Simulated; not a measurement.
# CeAu2In, PBE: a self-consistent calculation at fixed positions

Program: an electronic-structure code (development build), plane waves with its own PAW datasets. The cell is strained, with displaced atoms. It was generated, and needn't be a real material.

## Input

Lengths are in Å, energies in eV and positions fractional. Keys for the starting density, mixing and convergence are left out.

```yaml
crystal:
  lattice:
    - [-0.001268, 3.428081, 3.425836]
    - [3.432122, -0.002772, 3.42734]
    - [3.427249, 3.424712, 0.002101]
  atoms:
    - { symbol: Ce, position: [0.012494, 0.019949, 0.995338] }
    - { symbol: Au, position: [0.254986, 0.223971, 0.251254] }
    - { symbol: Au, position: [0.695402, 0.794474, 0.757494] }
    - { symbol: In, position: [0.508972, 0.530642, 0.46299] }
kpoints:
  mp_grid: { grid: [5, 5, 5], shift: [0.5, 0.5, 0.5] }
magnetization:
  spin_polarized: false
scf:
  occupations: { method: fermi_dirac }
  lower_state_search: "off"
hamiltonian:
  pseudopotentials: { kind: paw }
  xc: pbe
basis:
  ecutwfc: 420
```

## Result

- Free energy: -38473.9800 eV per cell, -9618.4950 eV per atom (its zero depends on the PAW datasets)
- Energy extrapolated to zero smearing: -38473.8904 eV per cell
- Valence electrons: 63
- k-points at the start of the run: 63
- Spin: not polarised

Electrons near each atom are the smooth valence density's integral over a sphere (radii in Å: Ce 1.40, Au 1.40, In 1.40). The spheres may overlap, only waves up to 11 Å⁻¹ are summed, and the values aren't ionic charges.

| Atom | Electrons |
|---|---|
| Ce 1 | 9.51 |
| Au 2 | 18.01 |
| Au 3 | 18.02 |
| In 4 | 11.58 |

Long-wave Fourier components of the smooth valence density, as its integral over the cell times exp(-iG·r), in electrons:

| h k l | d, Å | Re | Im |
|---|---|---|---|
| 0 1 0 | 3.962 | 3.80 | 0.57 |
| 1 0 0 | 3.959 | -7.81 | -0.84 |
| 1 1 1 | 3.957 | -4.20 | -1.14 |
| 0 0 1 | 3.954 | -1.76 | -1.96 |
| 0 1 1 | 3.430 | -11.2 | 1.96 |
| 1 0 1 | 3.428 | -11.6 | -2.11 |
| 1 1 0 | 3.425 | -12.3 | -5.78 |
| 1 -1 0 | 2.427 | 25.6 | 4.60 |
| 1 2 1 | 2.425 | 26.6 | -1.87 |
| 2 1 1 | 2.423 | 26.8 | 3.02 |
| 0 1 -1 | 2.423 | 26.6 | -3.48 |
| 1 0 -1 | 2.423 | 26.6 | 1.32 |
| 1 1 2 | 2.422 | 27.3 | 1.69 |
| 0 2 1 | 2.070 | -9.79 | 1.33 |

This state isn't known to be the ground state.
